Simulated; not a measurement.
# H8Be2B2, a composed functional: a self-consistent calculation at fixed positions

Program: an electronic-structure code (development build), plane waves with its own PAW datasets. The cell is a known structure type with other elements put in, then strained and with its atoms displaced. It was generated, and needn't be a real material.

## Input

Lengths are in Å, energies in eV and positions fractional. Keys for the starting density, mixing and convergence are left out.

```yaml
crystal:
  lattice:
    - [-6.244854, -0.016399, -0.015144]
    - [-0.000534, -2.697649, 2.586762]
    - [0.01296, 2.584576, 2.473367]
  atoms:
    - { symbol: H, position: [0.750883, 0.199873, 0.767352] }
    - { symbol: H, position: [0.245671, 0.762168, 0.205272] }
    - { symbol: Be, position: [0.988265, 0.985521, 0.986655] }
    - { symbol: Be, position: [0.486324, 0.98219, 0.990593] }
    - { symbol: B, position: [0.748118, 0.00482, 0.493712] }
    - { symbol: B, position: [0.249303, 0.477157, 0.011123] }
    - { symbol: H, position: [0.890349, 0.827276, 0.498791] }
    - { symbol: H, position: [0.100781, 0.479026, 0.838732] }
    - { symbol: H, position: [0.597759, 0.837102, 0.478355] }
    - { symbol: H, position: [0.406208, 0.464665, 0.802365] }
    - { symbol: H, position: [0.745192, 0.254555, 0.237187] }
    - { symbol: H, position: [0.252811, 0.261994, 0.259479] }
kpoints:
  mp_grid: { grid: [3, 5, 5], shift: [0.0, 0.0, 0.0] }
magnetization:
  spin_polarized: false
scf:
  occupations: { method: fermi_dirac, width: 0.0696 }
  lower_state_search: "off"
hamiltonian:
  pseudopotentials: { kind: paw }
  xc: { exchange: pbe, correlation: pbe }
basis:
  ecutwfc: 420
```

## Result

- Free energy: -618.4989 eV per cell, -51.5416 eV per atom (its zero depends on the PAW datasets)
- Energy extrapolated to zero smearing: -618.4814 eV per cell
- Valence electrons: 18
- k-points at the start of the run: 38
- Spin: not polarised

Electrons near each atom are the smooth valence density's integral over a sphere (radii in Å: H 0.66, Be 1.31, B 1.15). The spheres may overlap, only waves up to 11 Å⁻¹ are summed, and the values aren't ionic charges.

| Atom | Electrons |
|---|---|
| H 1 | 0.80 |
| H 2 | 0.76 |
| Be 3 | 1.50 |
| Be 4 | 1.49 |
| B 5 | 3.78 |
| B 6 | 3.68 |
| H 7 | 0.84 |
| H 8 | 0.85 |
| H 9 | 0.83 |
| H 10 | 0.74 |
| H 11 | 0.69 |
| H 12 | 0.76 |

Long-wave Fourier components of the smooth valence density, as its integral over the cell times exp(-iG·r), in electrons:

| h k l | d, Å | Re | Im |
|---|---|---|---|
| 1 0 0 | 6.245 | -0.09 | 0.04 |
| 0 1 0 | 3.734 | 1.03 | -0.55 |
| 0 0 1 | 3.574 | 0.86 | -0.28 |
| 1 1 0 | 3.205 | 0.20 | 4.66 |
| 1 -1 0 | 3.205 | -0.35 | 4.52 |
| 2 0 0 | 3.122 | -4.08 | 0.06 |
| 1 0 -1 | 3.112 | 0.78 | -4.30 |
| 1 0 1 | 3.092 | -0.44 | -4.20 |
| 0 1 -1 | 2.639 | -3.09 | -0.30 |
| 0 1 1 | 2.528 | -2.55 | -1.86 |
| 1 1 -1 | 2.436 | 1.29 | -0.10 |
| 1 -1 1 | 2.426 | -1.29 | 0.02 |
| 2 1 0 | 2.395 | 0.00 | 1.51 |
| 2 -1 0 | 2.395 | -0.05 | -1.36 |

This state isn't known to be the ground state.
